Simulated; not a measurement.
# Se2Ga4, HSE06: a self-consistent calculation at fixed positions

Program: an electronic-structure code (development build), plane waves with its own PAW datasets. The cell is a known structure type with other elements put in, then strained and with its atoms displaced. It was generated, and needn't be a real material.

## Input

Lengths are in Å, energies in eV and positions fractional. Keys for the starting density, mixing and convergence are left out.

```yaml
crystal:
  lattice:
    - [4.652086, -0.017286, -0.032715]
    - [-2.341014, 3.958896, 0.063044]
    - [-0.052594, 0.086667, 7.63911]
  atoms:
    - { symbol: Se, position: [0.964654, 0.982208, 0.253332] }
    - { symbol: Se, position: [0.05276, 0.013569, 0.736243] }
    - { symbol: Ga, position: [0.366031, 0.669527, 0.447182] }
    - { symbol: Ga, position: [0.669019, 0.346864, 0.939401] }
    - { symbol: Ga, position: [0.395842, 0.694472, 0.079694] }
    - { symbol: Ga, position: [0.665774, 0.352005, 0.531044] }
kpoints:
  mp_grid: { grid: [3, 3, 1], shift: [0, 0, 0] }
magnetization:
  spin_polarized: false
scf:
  occupations: { method: gaussian, width: 0.0327 }
hamiltonian:
  pseudopotentials: { kind: paw }
  xc: hse06
basis:
  ecutwfc: 420
```

## Result

The hybrid ran on the mesh above. Its free energy and density were then corrected to a 5×5×3 mesh, by adding the change that a PBE run showed between the two meshes.

- Free energy: -26074.4818 eV per cell, -4345.7470 eV per atom (its zero depends on the PAW datasets)
- Valence electrons: 84
- k-points at the start of the run: 5
- Spin: not polarised

Electrons near each atom are the smooth valence density's integral over a sphere (radii in Å: Se 1.40, Ga 1.40). The spheres may overlap, only waves up to 11 Å⁻¹ are summed, and the values aren't ionic charges.

| Atom | Electrons |
|---|---|
| Se 1 | 14.90 |
| Se 2 | 14.82 |
| Ga 3 | 11.72 |
| Ga 4 | 11.59 |
| Ga 5 | 11.72 |
| Ga 6 | 11.68 |

Long-wave Fourier components of the smooth valence density, as its integral over the cell times exp(-iG·r), in electrons:

| h k l | d, Å | Re | Im |
|---|---|---|---|
| 0 0 1 | 7.637 | -3.06 | -2.94 |
| 1 -1 0 | 4.021 | 10.0 | -0.87 |
| 1 0 0 | 3.996 | -0.74 | 2.55 |
| 0 1 0 | 3.949 | 4.79 | 2.33 |
| 0 0 2 | 3.818 | 5.50 | -0.77 |
| 1 -1 -1 | 3.593 | -17.8 | 0.54 |
| 0 1 1 | 3.542 | 14.8 | 0.24 |
| 1 0 -1 | 3.541 | 1.98 | -1.14 |
| 1 0 1 | 3.540 | -4.86 | 4.30 |
| 1 -1 1 | 3.524 | 15.6 | 0.18 |
| 0 1 -1 | 3.475 | -13.1 | 0.32 |
| 1 -1 -2 | 2.802 | -33.5 | 1.40 |
| 0 1 2 | 2.777 | -29.4 | -4.40 |
| 1 0 -2 | 2.761 | -31.4 | 5.73 |

This state isn't known to be the ground state.
